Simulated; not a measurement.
# Pb2Se6Na2, PBE: a self-consistent calculation at fixed positions

Program: an electronic-structure code (development build), plane waves with its own PAW datasets. The cell is a slab in vacuum. It was generated, and needn't be a real material.

## Input

Lengths are in Å, energies in eV and positions fractional. Keys for the starting density, mixing and convergence are left out.

```yaml
crystal:
  lattice:
    - [6.738652, 0.0, 0.0]
    - [3.345454, -5.868549, 0.0]
    - [0.0, 0.0, 17.722188]
  atoms:
    - { symbol: Pb, position: [0.993067, 0.076999, 0.328183] }
    - { symbol: Pb, position: [0.317368, 0.408196, 0.307341] }
    - { symbol: Se, position: [0.712139, 0.342903, 0.234456] }
    - { symbol: Se, position: [0.270219, 0.114597, 0.242104] }
    - { symbol: Se, position: [0.089253, 0.750761, 0.232215] }
    - { symbol: Se, position: [0.007718, 0.447201, 0.024949] }
    - { symbol: Se, position: [0.494237, 0.628078, 0.038755] }
    - { symbol: Se, position: [0.643459, 0.050033, 0.036899] }
    - { symbol: Na, position: [0.043885, 0.001987, 0.107817] }
    - { symbol: Na, position: [0.715573, 0.710546, 0.155791] }
kpoints:
  mp_grid: { grid: [3, 3, 1], shift: [0.0, 0.0, 0.0] }
magnetization:
  spin_polarized: false
scf:
  occupations: { method: fermi_dirac }
  lower_state_search: "off"
hamiltonian:
  pseudopotentials: { kind: paw }
  xc: pbe
basis:
  ecutwfc: 420
```

## Result

- Free energy: -59598.4865 eV per cell, -5959.8486 eV per atom (its zero depends on the PAW datasets)
- Energy extrapolated to zero smearing: -59598.2882 eV per cell
- Valence electrons: 142
- k-points at the start of the run: 5
- Spin: not polarised

Electrons near each atom are the smooth valence density's integral over a sphere (radii in Å: Pb 1.40, Se 1.40, Na 1.40). The spheres may overlap, only waves up to 11 Å⁻¹ are summed, and the values aren't ionic charges.

| Atom | Electrons |
|---|---|
| Pb 1 | 12.22 |
| Pb 2 | 12.20 |
| Se 3 | 15.03 |
| Se 4 | 15.15 |
| Se 5 | 15.18 |
| Se 6 | 14.55 |
| Se 7 | 14.58 |
| Se 8 | 14.59 |
| Na 9 | 8.28 |
| Na 10 | 8.30 |

Long-wave Fourier components of the smooth valence density, as its integral over the cell times exp(-iG·r), in electrons:

| h k l | d, Å | Re | Im |
|---|---|---|---|
| 0 0 1 | 17.722 | 51.1 | -94.8 |
| 0 0 2 | 8.861 | -21.6 | -23.5 |
| 0 0 3 | 5.907 | 33.4 | 14.2 |
| 0 1 0 | 5.869 | -0.26 | -9.79 |
| 1 0 0 | 5.854 | 10.8 | -2.14 |
| 1 1 0 | 5.834 | 11.1 | -2.15 |
| 0 1 1 | 5.571 | -16.4 | 5.01 |
| 0 1 -1 | 5.571 | 4.20 | 14.8 |
| 1 0 1 | 5.559 | -15.6 | 2.97 |
| 1 0 -1 | 5.559 | 3.48 | 28.0 |
| 1 1 1 | 5.541 | -9.37 | -21.1 |
| 1 1 -1 | 5.541 | -8.62 | 10.1 |
| 0 1 2 | 4.893 | 8.09 | 11.0 |
| 0 1 -2 | 4.893 | -24.1 | 12.5 |

This state isn't known to be the ground state.
